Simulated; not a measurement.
# Dy4Sb4Au4, r2SCAN: a self-consistent calculation at fixed positions

Program: an electronic-structure code (development build), plane waves with its own PAW datasets. The cell is a known structure type with other elements put in, at an estimated volume. It was generated, and needn't be a real material.

## Input

Lengths are in Å, energies in eV and positions fractional. Keys for the starting density, mixing and convergence are left out.

```yaml
crystal:
  lattice:
    - [2.254052, 3.904139, 0.0]
    - [-4.508114, 0.0, 0.0]
    - [0.0, 0.0, 16.218798]
  atoms:
    - { symbol: Dy, position: [0.0, 0.0, 0.0] }
    - { symbol: Dy, position: [0.0, 0.0, 0.5] }
    - { symbol: Sb, position: [0.66667, 0.33334, 0.10958] }
    - { symbol: Sb, position: [0.33333, 0.66666, 0.60958] }
    - { symbol: Sb, position: [0.66667, 0.33334, 0.39042] }
    - { symbol: Sb, position: [0.33333, 0.66666, 0.89042] }
    - { symbol: Au, position: [0.66667, 0.33334, 0.65955] }
    - { symbol: Au, position: [0.33333, 0.66666, 0.15955] }
    - { symbol: Au, position: [0.66667, 0.33334, 0.84045] }
    - { symbol: Au, position: [0.33333, 0.66666, 0.34045] }
    - { symbol: Dy, position: [0.0, 0.0, 0.25] }
    - { symbol: Dy, position: [0.0, 0.0, 0.75] }
kpoints:
  mp_grid: { grid: [5, 5, 2], shift: [0.0, 0.0, 0.5] }
magnetization:
  spin_polarized: false
scf:
  occupations: { method: fermi_dirac }
  lower_state_search: standard
hamiltonian:
  pseudopotentials: { kind: paw }
  xc: r2scan
basis:
  ecutwfc: 500
```

## Result

- Free energy: -121116.0638 eV per cell, -10093.0053 eV per atom (its zero depends on the PAW datasets)
- Energy extrapolated to zero smearing: -121115.4378 eV per cell
- Valence electrons: 216
- k-points at the start of the run: 25 (the crystal's symmetry wasn't imposed)
- Spin: not polarised

Electrons near each atom are the smooth valence density's integral over a sphere (radii in Å: Dy 1.40, Sb 1.40, Au 1.40). The spheres may overlap, only waves up to 11 Å⁻¹ are summed, and the values aren't ionic charges.

| Atom | Electrons |
|---|---|
| Dy 1 | 17.82 |
| Dy 2 | 17.82 |
| Sb 3 | 13.31 |
| Sb 4 | 13.31 |
| Sb 5 | 13.31 |
| Sb 6 | 13.31 |
| Au 7 | 18.05 |
| Au 8 | 18.05 |
| Au 9 | 18.05 |
| Au 10 | 18.05 |
| Dy 11 | 17.85 |
| Dy 12 | 17.85 |

Long-wave Fourier components of the smooth valence density, as the integral over the cell of the density times exp(-iG·r), in electrons:

| h k l | d, Å | Re | Im |
|---|---|---|---|
| 0 0 2 | 8.109 | -19.2 | 0.00 |
| 0 0 4 | 4.055 | -17.4 | 0.00 |
| 0 1 0 | 3.904 | 9.09 | 0.00 |
| 1 0 0 | 3.904 | 9.08 | 0.00 |
| 1 -1 0 | 3.904 | 9.09 | 0.00 |
| 0 1 1 | 3.796 | 17.5 | 0.00 |
| 0 1 -1 | 3.796 | -17.5 | 0.00 |
| 1 0 1 | 3.796 | -17.5 | 0.00 |
| 1 0 -1 | 3.796 | 17.5 | 0.00 |
| 1 -1 1 | 3.796 | 17.5 | 0.00 |
| 1 -1 -1 | 3.796 | -17.5 | 0.00 |
| 0 1 2 | 3.518 | 7.23 | 0.00 |
| 0 1 -2 | 3.518 | 7.23 | 0.00 |
| 1 0 2 | 3.518 | 7.23 | 0.00 |

This state isn't known to be the ground state. Spin polarisation was switched off, and a magnetic state may lie much lower.
